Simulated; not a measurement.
# O2LiTi, a composed functional: a self-consistent calculation at fixed positions

Program: an electronic-structure code (development build), plane waves with its own PAW datasets. The cell is a known structure type with other elements put in, at an estimated volume. It was generated, and needn't be a real material.

## Input

Lengths are in Å, energies in eV and positions fractional. Keys for the starting density, mixing and convergence are left out.

```yaml
crystal:
  lattice:
    - [2.974234, 0.0, 0.0]
    - [-1.487117, 2.575762, 0.0]
    - [0.0, -1.717171, 4.931804]
  atoms:
    - { symbol: O, position: [0.2416, 0.4832, 0.7248], spin: 0.0 }
    - { symbol: O, position: [0.7584, 0.5168, 0.2752], spin: 0.0 }
    - { symbol: Li, position: [0.0, 0.0, 0.0], spin: 0.0 }
    - { symbol: Ti, position: [0.5, 0.0, 0.5], spin: 1.0 }
kpoints:
  mp_grid: { grid: [7, 7, 4], shift: [0, 0, 0] }
magnetization:
  spin_polarized: true
scf:
  occupations: { method: fermi_dirac }
hamiltonian:
  pseudopotentials: { kind: paw }
  xc:
    exchange: pbe
    correlation: pbe
    exx: { coeff: 0.196, omega: 0.111 }
basis:
  ecutwfc: 420
```

## Result

- Free energy: -3844.0869 eV per cell, -961.0217 eV per atom (its zero depends on the PAW datasets)
- Energy extrapolated to zero smearing: -3844.0867 eV per cell
- Valence electrons: 27
- k-points at the start of the run: 60
- Spin: collinear
- Total spin moment of the cell: about 1.0 μB

Electrons near each atom are the smooth valence density's integral over a sphere (radii in Å: O 0.95, Li 1.40, Ti 1.40). The spheres may overlap, only waves up to 11 Å⁻¹ are summed, and the values aren't ionic charges. The spin moments are the program's own, from other spheres that don't overlap.

| Atom | Electrons | Spin moment, μB |
|---|---|---|
| O 1 | 5.79 | 0.03 |
| O 2 | 5.79 | 0.03 |
| Li 3 | 3.10 | 0.00 |
| Ti 4 | 11.63 | 0.67 |

Long-wave Fourier components of the smooth valence density, as its integral over the cell times exp(-iG·r), in electrons:

| h k l | d, Å | Re | Im |
|---|---|---|---|
| 0 0 1 | 4.932 | -8.95 | 0.00 |
| 0 1 -1 | 2.538 | -4.09 | 0.00 |
| 1 0 0 | 2.538 | -4.15 | 0.00 |
| 1 -1 0 | 2.538 | -4.15 | 0.00 |
| 0 0 2 | 2.466 | 0.43 | 0.00 |
| 1 0 -1 | 2.433 | 0.08 | 0.00 |
| 1 -1 1 | 2.433 | 0.08 | 0.00 |
| 0 1 0 | 2.433 | -0.05 | 0.00 |
| 0 1 -2 | 2.114 | 13.2 | 0.00 |
| 1 0 1 | 2.114 | 13.1 | 0.00 |
| 1 -1 -1 | 2.114 | 13.1 | 0.00 |
| 1 0 -2 | 1.943 | -1.73 | 0.00 |
| 1 -1 2 | 1.943 | -1.73 | 0.00 |
| 0 1 1 | 1.943 | -1.54 | 0.00 |

This state isn't known to be the ground state.
